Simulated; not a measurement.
# OPd, a composed functional: a self-consistent calculation at fixed positions

Program: an electronic-structure code (development build), plane waves with its own PAW datasets. The cell is a known structure type with other elements put in, at an estimated volume. It was generated, and needn't be a real material.

## Input

Lengths are in Å, energies in eV and positions fractional. Keys for the starting density, mixing and convergence are left out.

```yaml
crystal:
  lattice:
    - [0.0, 2.204532, 2.204532]
    - [2.204532, 0.0, 2.204532]
    - [2.204532, 2.204532, 0.0]
  atoms:
    - { symbol: O, position: [0.5, 0.5, 0.5] }
    - { symbol: Pd, position: [0.0, 0.0, 0.0], spin: 1.0 }
kpoints:
  mp_grid: { grid: [7, 7, 7], shift: [0, 0, 0] }
magnetization:
  spin_polarized: true
scf:
  occupations: { method: fermi_dirac, width: 0.042 }
hamiltonian:
  pseudopotentials: { kind: paw }
  xc: { preset: r2scan0, exx: 0.241 }
basis:
  ecutwfc: 500
```

## Result

- Free energy: -7549.7872 eV per cell, -3774.8936 eV per atom (its zero depends on the PAW datasets)
- Energy extrapolated to zero smearing: -7549.7866 eV per cell
- Valence electrons: 24
- k-points at the start of the run: 20
- Spin: collinear, with every site's spin moment under 0.01 μB

Electrons near each atom are the smooth valence density's integral over a sphere (radii in Å: O 0.95, Pd 1.40). The spheres may overlap, only waves up to 11 Å⁻¹ are summed, and the values aren't ionic charges.

| Atom | Electrons |
|---|---|
| O 1 | 5.63 |
| Pd 2 | 17.30 |

Long-wave Fourier components of the smooth valence density, as the integral over the cell of the density times exp(-iG·r), in electrons:

| h k l | d, Å | Re | Im |
|---|---|---|---|
| 0 0 1 | 2.546 | 6.16 | 0.00 |
| 0 1 0 | 2.546 | 6.16 | 0.00 |
| 1 0 0 | 2.546 | 6.16 | 0.00 |
| 1 1 1 | 2.546 | 6.16 | 0.00 |
| 0 1 1 | 2.204 | 11.9 | 0.00 |
| 1 0 1 | 2.204 | 11.9 | 0.00 |
| 1 1 0 | 2.204 | 11.9 | 0.00 |
| 0 1 -1 | 1.559 | 6.60 | 0.00 |
| 1 0 -1 | 1.559 | 6.60 | 0.00 |
| 1 1 2 | 1.559 | 6.60 | 0.00 |
| 1 2 1 | 1.559 | 6.60 | 0.00 |
| 1 -1 0 | 1.559 | 6.60 | 0.00 |
| 2 1 1 | 1.559 | 6.60 | 0.00 |
| 0 1 2 | 1.329 | 1.67 | 0.00 |

A later search on this cell and these settings reached a state 265 meV per atom lower, so the state above isn't the ground state.
